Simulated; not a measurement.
# Li4Mn2Si2O8, PBE: a self-consistent calculation at fixed positions

Program: an electronic-structure code (development build), plane waves with its own PAW datasets. The cell is a slab in vacuum. It was generated, and needn't be a real material.

## Input

Lengths are in Å, energies in eV and positions fractional. Keys for the starting density, mixing and convergence are left out.

```yaml
crystal:
  lattice:
    - [4.899802, 0.0, 0.0]
    - [0.193226, 8.356407, 0.0]
    - [0.0, 0.0, 12.809599]
  atoms:
    - { symbol: Li, position: [0.014174, 0.152752, 0.294723] }
    - { symbol: Li, position: [0.513767, 0.869023, 0.083188] }
    - { symbol: Li, position: [0.036071, 0.433985, 0.129985] }
    - { symbol: Li, position: [0.506899, 0.576371, 0.252104] }
    - { symbol: Mn, position: [0.032533, 0.788922, 0.217649] }
    - { symbol: Mn, position: [0.489659, 0.226999, 0.159128] }
    - { symbol: Si, position: [6.2e-05, 0.086986, 0.048998] }
    - { symbol: Si, position: [0.505592, 0.508223, 0.01172] }
    - { symbol: O, position: [0.178004, 0.512628, 0.014369] }
    - { symbol: O, position: [0.663471, 0.064341, 0.053289] }
    - { symbol: O, position: [0.592553, 0.823693, 0.222613] }
    - { symbol: O, position: [0.092725, 0.207282, 0.144157] }
    - { symbol: O, position: [0.103228, 0.896273, 0.078266] }
    - { symbol: O, position: [0.627286, 0.116292, 0.295723] }
    - { symbol: O, position: [0.105551, 0.566931, 0.251513] }
    - { symbol: O, position: [0.604799, 0.441613, 0.116947] }
kpoints:
  mp_grid: { grid: [4, 2, 1], shift: [0.5, 0.0, 0.0] }
magnetization:
  spin_polarized: false
scf:
  occupations: { method: fermi_dirac }
  lower_state_search: "off"
hamiltonian:
  pseudopotentials: { kind: paw }
  xc: pbe
basis:
  ecutwfc: 420
```

## Result

- Free energy: -14424.4392 eV per cell, -901.5275 eV per atom (its zero depends on the PAW datasets)
- Energy extrapolated to zero smearing: -14424.1012 eV per cell
- Valence electrons: 98
- k-points at the start of the run: 4
- Spin: not polarised

Electrons near each atom are the smooth valence density's integral over a sphere (radii in Å: Li 1.40, Mn 1.40, Si 1.40, O 0.95). The spheres may overlap, only waves up to 11 Å⁻¹ are summed, and the values aren't ionic charges.

| Atom | Electrons |
|---|---|
| Li 1 | 2.87 |
| Li 2 | 3.61 |
| Li 3 | 4.02 |
| Li 4 | 2.90 |
| Mn 5 | 14.20 |
| Mn 6 | 14.52 |
| Si 7 | 5.53 |
| Si 8 | 5.54 |
| O 9 | 5.74 |
| O 10 | 5.72 |
| O 11 | 5.44 |
| O 12 | 5.81 |
| O 13 | 5.70 |
| O 14 | 5.40 |
| O 15 | 5.53 |
| O 16 | 5.87 |

Long-wave Fourier components of the smooth valence density, as its integral over the cell times exp(-iG·r), in electrons:

| h k l | d, Å | Re | Im |
|---|---|---|---|
| 0 0 1 | 12.810 | 45.8 | -68.3 |
| 0 1 0 | 8.356 | 5.28 | -3.97 |
| 0 1 1 | 6.999 | -0.38 | -12.2 |
| 0 1 -1 | 6.999 | 0.52 | 0.15 |
| 0 0 2 | 6.405 | -19.8 | -42.2 |
| 0 1 2 | 5.083 | -10.9 | -10.8 |
| 0 1 -2 | 5.083 | 4.59 | -4.60 |
| 1 0 0 | 4.899 | -0.27 | -3.33 |
| 1 0 1 | 4.575 | -2.48 | -4.80 |
| 1 0 -1 | 4.575 | -1.11 | -3.99 |
| 0 0 3 | 4.270 | -13.8 | 2.19 |
| 1 1 0 | 4.269 | 3.91 | 28.0 |
| 1 -1 0 | 4.184 | -5.78 | -8.98 |
| 0 2 0 | 4.178 | -6.86 | -3.46 |

This state isn't known to be the ground state.
